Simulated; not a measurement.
# Cl2O7Cu4As2, r2SCAN: a self-consistent calculation at fixed positions

Program: an electronic-structure code (development build), plane waves with its own PAW datasets. The cell is a crystal's, with a point defect. It was generated, and needn't be a real material.

## Input

Lengths are in Å, energies in eV and positions fractional. Keys for the starting density, mixing and convergence are left out.

```yaml
crystal:
  lattice:
    - [6.949744, -0.052861, -0.18215]
    - [-0.050647, 6.679255, 0.108315]
    - [-0.227888, 0.081751, 5.074222]
  atoms:
    - { symbol: Cl, position: [0.2448, 0.249821, 0.827161] }
    - { symbol: Cl, position: [0.752091, 0.751857, 0.159072] }
    - { symbol: O, position: [0.20362, 0.544049, 0.301413] }
    - { symbol: O, position: [0.800345, 0.048625, 0.689364] }
    - { symbol: O, position: [0.80687, 0.449044, 0.703702] }
    - { symbol: O, position: [0.197377, 0.94933, 0.31612] }
    - { symbol: Cu, position: [0.995306, 0.005884, 0.997791] }
    - { symbol: Cu, position: [0.990174, 0.499641, 0.995999] }
    - { symbol: O, position: [0.454863, 0.746763, 0.67787] }
    - { symbol: O, position: [0.060422, 0.74861, 0.760311] }
    - { symbol: O, position: [0.938682, 0.246112, 0.245081] }
    - { symbol: Cu, position: [0.273134, 0.253872, 0.356981] }
    - { symbol: Cu, position: [0.732097, 0.759005, 0.643218] }
    - { symbol: As, position: [0.255104, 0.741099, 0.50141] }
    - { symbol: As, position: [0.747138, 0.249355, 0.492479] }
kpoints:
  mp_grid: { grid: [3, 3, 4], shift: [0.0, 0.5, 0.0] }
magnetization:
  spin_polarized: false
scf:
  occupations: { method: fermi_dirac }
  lower_state_search: "off"
hamiltonian:
  pseudopotentials: { kind: paw }
  xc: r2scan
total_charge: -1
basis:
  ecutwfc: 500
```

## Result

- Free energy: -42389.2075 eV per cell, -2825.9472 eV per atom (its zero depends on the PAW datasets)
- Energy extrapolated to zero smearing: -42389.0461 eV per cell
- Valence electrons: 163
- k-points at the start of the run: 19
- Spin: not polarised

Electrons near each atom are the smooth valence density's integral over a sphere (radii in Å: Cl 1.28, O 0.95, Cu 1.40, As 1.40). The spheres may overlap, only waves up to 11 Å⁻¹ are summed, and the values aren't ionic charges.

| Atom | Electrons |
|---|---|
| Cl 1 | 6.28 |
| Cl 2 | 6.30 |
| O 3 | 5.80 |
| O 4 | 5.84 |
| O 5 | 5.75 |
| O 6 | 5.81 |
| Cu 7 | 18.48 |
| Cu 8 | 18.63 |
| O 9 | 5.88 |
| O 10 | 5.62 |
| O 11 | 5.66 |
| Cu 12 | 18.36 |
| Cu 13 | 18.59 |
| As 14 | 16.46 |
| As 15 | 15.33 |

Long-wave Fourier components of the smooth valence density, as its integral over the cell times exp(-iG·r), in electrons:

| h k l | d, Å | Re | Im |
|---|---|---|---|
| 1 0 0 | 6.934 | 43.0 | 0.10 |
| 0 1 0 | 6.676 | -0.11 | 4.75 |
| 0 0 1 | 5.065 | -15.9 | 5.48 |
| 1 -1 0 | 4.842 | 7.98 | 7.57 |
| 1 1 0 | 4.778 | -7.59 | -3.80 |
| 1 0 -1 | 4.235 | 65.5 | 5.79 |
| 0 1 1 | 4.098 | -27.2 | -1.61 |
| 0 1 -1 | 3.975 | 26.1 | -2.81 |
| 1 0 1 | 3.959 | 6.40 | -0.49 |
| 1 -1 -1 | 3.633 | 9.32 | -1.92 |
| 1 1 -1 | 3.522 | -9.50 | -0.64 |
| 2 0 0 | 3.467 | -33.1 | 6.88 |
| 1 1 1 | 3.431 | -8.69 | -0.60 |
| 1 -1 1 | 3.380 | 7.97 | -4.53 |

This state isn't known to be the ground state.
